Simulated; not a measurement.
# SnH6K2O6, PBE: a self-consistent calculation at fixed positions

Program: an electronic-structure code (development build), plane waves with its own PAW datasets. The cell is a slab in vacuum. It was generated, and needn't be a real material.

## Input

Lengths are in Å, energies in eV and positions fractional. Keys for the starting density, mixing and convergence are left out.

```yaml
crystal:
  lattice:
    - [5.761641, 0.0, 0.0]
    - [1.981093, -5.410235, 0.0]
    - [0.0, 0.0, 20.42054652]
  atoms:
    - { symbol: Sn, position: [0.115197, 0.148788, 0.49884652] }
    - { symbol: H, position: [0.423143, 0.341726, 0.44847443] }
    - { symbol: H, position: [0.463163, 0.993909, 0.59037071] }
    - { symbol: H, position: [0.000932, 0.551847, 0.56377024] }
    - { symbol: H, position: [0.841596, 0.916139, 0.55341468] }
    - { symbol: H, position: [0.792011, 0.230899, 0.40962929] }
    - { symbol: H, position: [0.279103, 0.710678, 0.44387099] }
    - { symbol: K, position: [0.470337, 0.479898, 0.57511711] }
    - { symbol: K, position: [0.748866, 0.765414, 0.42531823] }
    - { symbol: O, position: [0.242288, 0.390105, 0.44805394] }
    - { symbol: O, position: [0.452575, 0.989387, 0.54694923] }
    - { symbol: O, position: [0.002113, 0.372652, 0.57756832] }
    - { symbol: O, position: [0.007872, 0.873503, 0.5568983] }
    - { symbol: O, position: [0.782442, 0.267669, 0.45620219] }
    - { symbol: O, position: [0.262983, 0.854276, 0.42191592] }
kpoints:
  mp_grid: { grid: [4, 4, 1], shift: [0.0, 0.0, 0.0] }
magnetization:
  spin_polarized: false
scf:
  occupations: { method: fermi_dirac }
hamiltonian:
  pseudopotentials: { kind: paw }
  xc: pbe
basis:
  ecutwfc: 420
efield:
  axis: 3
  dipole_correction: true
```

## Result

- Free energy: -12602.6971 eV per cell, -840.1798 eV per atom (its zero depends on the PAW datasets)
- Energy extrapolated to zero smearing: -12602.6971 eV per cell
- Valence electrons: 74
- k-points at the start of the run: 10
- Spin: not polarised

Electrons near each atom are the smooth valence density's integral over a sphere (radii in Å: Sn 1.40, H 0.66, K 1.40, O 0.95). The spheres may overlap, only waves up to 11 Å⁻¹ are summed, and the values aren't ionic charges.

| Atom | Electrons |
|---|---|
| Sn 1 | 12.60 |
| H 2 | 1.02 |
| H 3 | 1.29 |
| H 4 | 0.84 |
| H 5 | 1.24 |
| H 6 | 1.05 |
| H 7 | 1.21 |
| K 8 | 7.82 |
| K 9 | 7.82 |
| O 10 | 5.83 |
| O 11 | 5.93 |
| O 12 | 5.76 |
| O 13 | 5.86 |
| O 14 | 5.87 |
| O 15 | 5.84 |

Long-wave Fourier components of the smooth valence density, as its integral over the cell times exp(-iG·r), in electrons:

| h k l | d, Å | Re | Im |
|---|---|---|---|
| 0 0 1 | 20.421 | -68.2 | 0.26 |
| 0 0 2 | 10.210 | 52.4 | -0.41 |
| 0 0 3 | 6.807 | -30.9 | 0.35 |
| 1 0 0 | 5.410 | 8.22 | -9.58 |
| 0 1 0 | 5.410 | 4.62 | -7.06 |
| 1 0 1 | 5.230 | -6.97 | 9.26 |
| 1 0 -1 | 5.230 | -9.23 | 9.23 |
| 0 1 1 | 5.230 | -2.16 | 5.57 |
| 0 1 -1 | 5.230 | -7.84 | 9.49 |
| 0 0 4 | 5.105 | 8.86 | -0.08 |
| 1 0 2 | 4.781 | 5.77 | -8.29 |
| 1 0 -2 | 4.781 | 9.75 | -8.34 |
| 0 1 2 | 4.781 | 1.67 | -5.97 |
| 0 1 -2 | 4.781 | 10.3 | -11.6 |

This state isn't known to be the ground state.
